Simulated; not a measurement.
# Sb2B2Br2S4, r2SCAN with spin-orbit coupling: a self-consistent calculation at fixed positions

Program: an electronic-structure code (development build), plane waves with its own PAW datasets. The cell is a known structure type with other elements put in, at an estimated volume. It was generated, and needn't be a real material.

## Input

Lengths are in Å, energies in eV and positions fractional. Keys for the starting density, mixing and convergence are left out.

```yaml
crystal:
  lattice:
    - [0.0, 3.737171, 0.0]
    - [6.150028, -1.868586, 0.0]
    - [0.177922, 0.0, -9.182918]
  atoms:
    - { symbol: Sb, position: [0.28673, 0.57346, 0.31185] }
    - { symbol: Sb, position: [0.71327, 0.42654, 0.68815] }
    - { symbol: B, position: [0.0, 0.0, 0.0] }
    - { symbol: B, position: [0.0, 0.0, 0.5] }
    - { symbol: Br, position: [0.36487, 0.72974, 0.92411] }
    - { symbol: Br, position: [0.63513, 0.27026, 0.07589] }
    - { symbol: S, position: [0.35424, 0.70848, 0.54971] }
    - { symbol: S, position: [0.64576, 0.29152, 0.45029] }
    - { symbol: S, position: [0.91539, 0.83078, 0.25877] }
    - { symbol: S, position: [0.08461, 0.16922, 0.74123] }
kpoints:
  mp_grid: { grid: [5, 3, 2], shift: [0.0, 0.5, 0.0] }
magnetization:
  noncollinear: true
  spin_orbit: true
scf:
  occupations: { method: fermi_dirac }
hamiltonian:
  pseudopotentials: { kind: paw_fr }
  xc: r2scan
basis:
  ecutwfc: 500
```

## Result

- Free energy: -22485.9367 eV per cell, -2248.5937 eV per atom (its zero depends on the PAW datasets)
- Energy extrapolated to zero smearing: -22485.8569 eV per cell
- Valence electrons: 74
- k-points at the start of the run: 16
- Spin: spinor wavefunctions, with every site's spin moment under 0.01 μB

Electrons near each atom are the smooth valence density's integral over a sphere (radii in Å: Sb 1.40, B 1.15, Br 1.40, S 1.32). The spheres may overlap, only waves up to 11 Å⁻¹ are summed, and the values aren't ionic charges.

| Atom | Electrons |
|---|---|
| Sb 1 | 13.13 |
| Sb 2 | 13.13 |
| B 3 | 1.95 |
| B 4 | 1.99 |
| Br 5 | 6.01 |
| Br 6 | 6.01 |
| S 7 | 5.36 |
| S 8 | 5.36 |
| S 9 | 5.32 |
| S 10 | 5.32 |

Long-wave Fourier components of the smooth valence density, as its integral over the cell times exp(-iG·r), in electrons:

| h k l | d, Å | Re | Im |
|---|---|---|---|
| 0 0 1 | 9.183 | -10.2 | 0.00 |
| 0 1 0 | 6.149 | -17.4 | 0.00 |
| 0 1 1 | 5.156 | 19.2 | 0.00 |
| 0 1 -1 | 5.064 | -1.35 | 0.00 |
| 0 0 2 | 4.591 | -8.36 | 0.00 |
| 0 1 2 | 3.714 | 1.35 | 0.00 |
| 0 1 -2 | 3.645 | 20.0 | 0.00 |
| 1 0 0 | 3.576 | -4.81 | 0.00 |
| 1 -1 0 | 3.576 | -4.81 | 0.00 |
| 1 0 1 | 3.338 | -9.43 | 0.00 |
| 1 -1 -1 | 3.338 | -9.43 | 0.00 |
| 1 0 -1 | 3.326 | 11.1 | 0.00 |
| 1 -1 1 | 3.326 | 11.1 | 0.00 |
| 0 2 0 | 3.074 | -0.07 | 0.00 |

This state isn't known to be the ground state.
